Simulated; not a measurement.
# TeI, PBE: a self-consistent calculation at fixed positions

Program: an electronic-structure code (development build), plane waves with its own PAW datasets. The system is an isolated atom, molecule or cluster in a periodic box.

## Input

Lengths are in Å, energies in eV and positions fractional. Keys for the starting density, mixing and convergence are left out.

```yaml
crystal:
  lattice:
    - [12.191148, 0.0, 0.0]
    - [0.0, 10.872169, 0.0]
    - [0.0, 0.0, 11.089047]
  atoms:
    - { symbol: Te, position: [0.864589, 0.179112, 0.008358] }
    - { symbol: I, position: [0.114941, 0.143305, 0.084729] }
kpoints:
  mp_grid: { grid: [1, 1, 1], shift: [0.0, 0.0, 0.0] }
magnetization:
  spin_polarized: false
scf:
  occupations: { method: fermi_dirac, width: 0.0852 }
  lower_state_search: "off"
hamiltonian:
  pseudopotentials: { kind: paw }
  xc: pbe
basis:
  ecutwfc: 420
```

## Result

- Free energy: -14490.8407 eV per cell, -7245.4203 eV per atom (its zero depends on the PAW datasets)
- Energy extrapolated to zero smearing: -14490.7447 eV per cell
- Valence electrons: 33
- k-points at the start of the run: 1
- Spin: not polarised

Electrons near each atom are the smooth valence density's integral over a sphere (radii in Å: Te 1.40, I 1.40). The spheres may overlap, only waves up to 11 Å⁻¹ are summed, and the values aren't ionic charges.

| Atom | Electrons |
|---|---|
| Te 1 | 13.78 |
| I 2 | 14.91 |

Long-wave Fourier components of the smooth valence density, as its integral over the cell times exp(-iG·r), in electrons:

| h k l | d, Å | Re | Im |
|---|---|---|---|
| 1 0 0 | 12.191 | 22.5 | 0.67 |
| 0 0 1 | 11.089 | 29.2 | -9.05 |
| 0 1 0 | 10.872 | 16.6 | -26.4 |
| 1 0 1 | 8.203 | 15.2 | -4.47 |
| 1 0 -1 | 8.203 | 24.4 | 8.50 |
| 1 1 0 | 8.114 | 13.2 | -19.6 |
| 1 -1 0 | 8.114 | 9.70 | 16.2 |
| 0 1 1 | 7.763 | 7.64 | -28.6 |
| 0 1 -1 | 7.763 | 21.4 | -18.2 |
| 1 1 1 | 6.548 | 4.95 | -17.0 |
| 1 1 -1 | 6.548 | 20.5 | -16.3 |
| 1 -1 1 | 6.548 | 9.32 | 7.97 |
| 1 -1 -1 | 6.548 | 5.20 | 22.3 |
| 2 0 0 | 6.096 | 0.18 | -1.00 |

This state isn't known to be the ground state.
